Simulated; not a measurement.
# NiMn3N, r2SCAN50: a self-consistent calculation at fixed positions

Program: an electronic-structure code (development build), plane waves with its own PAW datasets. The cell is a known structure type with other elements put in, at an estimated volume. It was generated, and needn't be a real material.

## Input

Lengths are in Å, energies in eV and positions fractional. Keys for the starting density, mixing and convergence are left out.

```yaml
crystal:
  lattice:
    - [3.90292093, 0.0, 0.0]
    - [0.0, 3.90292093, 0.0]
    - [0.0, 0.0, 3.90292093]
  atoms:
    - { symbol: Ni, position: [0.0, 0.0, 0.0], spin: 2.0 }
    - { symbol: Mn, position: [0.0, 0.5, 0.5], spin: 4.5 }
    - { symbol: Mn, position: [0.5, 0.0, 0.5], spin: 4.5 }
    - { symbol: Mn, position: [0.5, 0.5, 0.0], spin: 4.5 }
    - { symbol: "N", position: [0.5, 0.5, 0.5] }
kpoints:
  mp_grid: { grid: [5, 5, 5], shift: [0, 0, 0] }
magnetization:
  spin_polarized: true
scf:
  occupations: { method: fermi_dirac }
hamiltonian:
  pseudopotentials: { kind: paw }
  xc: r2scan50
basis:
  ecutwfc: 500
```

## Result

- Free energy: -17930.6944 eV per cell, -3586.1389 eV per atom (its zero depends on the PAW datasets)
- Energy extrapolated to zero smearing: -17930.6940 eV per cell
- Valence electrons: 68
- k-points at the start of the run: 10
- Spin: collinear
- Total spin moment of the cell: about 12.6 μB

Electrons near each atom are the smooth valence density's integral over a sphere (radii in Å: Ni 1.38, Mn 1.40, N 1.02). The spheres may overlap, only waves up to 11 Å⁻¹ are summed, and the values aren't ionic charges. The spin moments are the program's own, from other spheres that don't overlap.

| Atom | Electrons | Spin moment, μB |
|---|---|---|
| Ni 1 | 17.60 | 0.93 |
| Mn 2 | 14.77 | 3.68 |
| Mn 3 | 14.78 | 3.66 |
| Mn 4 | 14.79 | 3.66 |
| N 5 | 5.34 | -0.23 |

Long-wave Fourier components of the smooth valence density, as its integral over the cell times exp(-iG·r), in electrons:

| h k l | d, Å | Re | Im |
|---|---|---|---|
| 0 0 1 | 3.903 | -0.57 | 0.00 |
| 0 1 0 | 3.903 | -0.65 | 0.00 |
| 1 0 0 | 3.903 | -0.62 | 0.00 |
| 0 1 1 | 2.760 | 6.43 | 0.00 |
| 0 1 -1 | 2.760 | 6.43 | 0.00 |
| 1 0 1 | 2.760 | 6.48 | 0.00 |
| 1 0 -1 | 2.760 | 6.48 | 0.00 |
| 1 1 0 | 2.760 | 6.41 | 0.00 |
| 1 -1 0 | 2.760 | 6.41 | 0.00 |
| 1 1 1 | 2.253 | 34.1 | 0.00 |
| 1 1 -1 | 2.253 | 34.1 | 0.00 |
| 1 -1 1 | 2.253 | 34.1 | 0.00 |
| 1 -1 -1 | 2.253 | 34.1 | 0.00 |
| 0 0 2 | 1.952 | 34.6 | 0.00 |

This state isn't known to be the ground state.
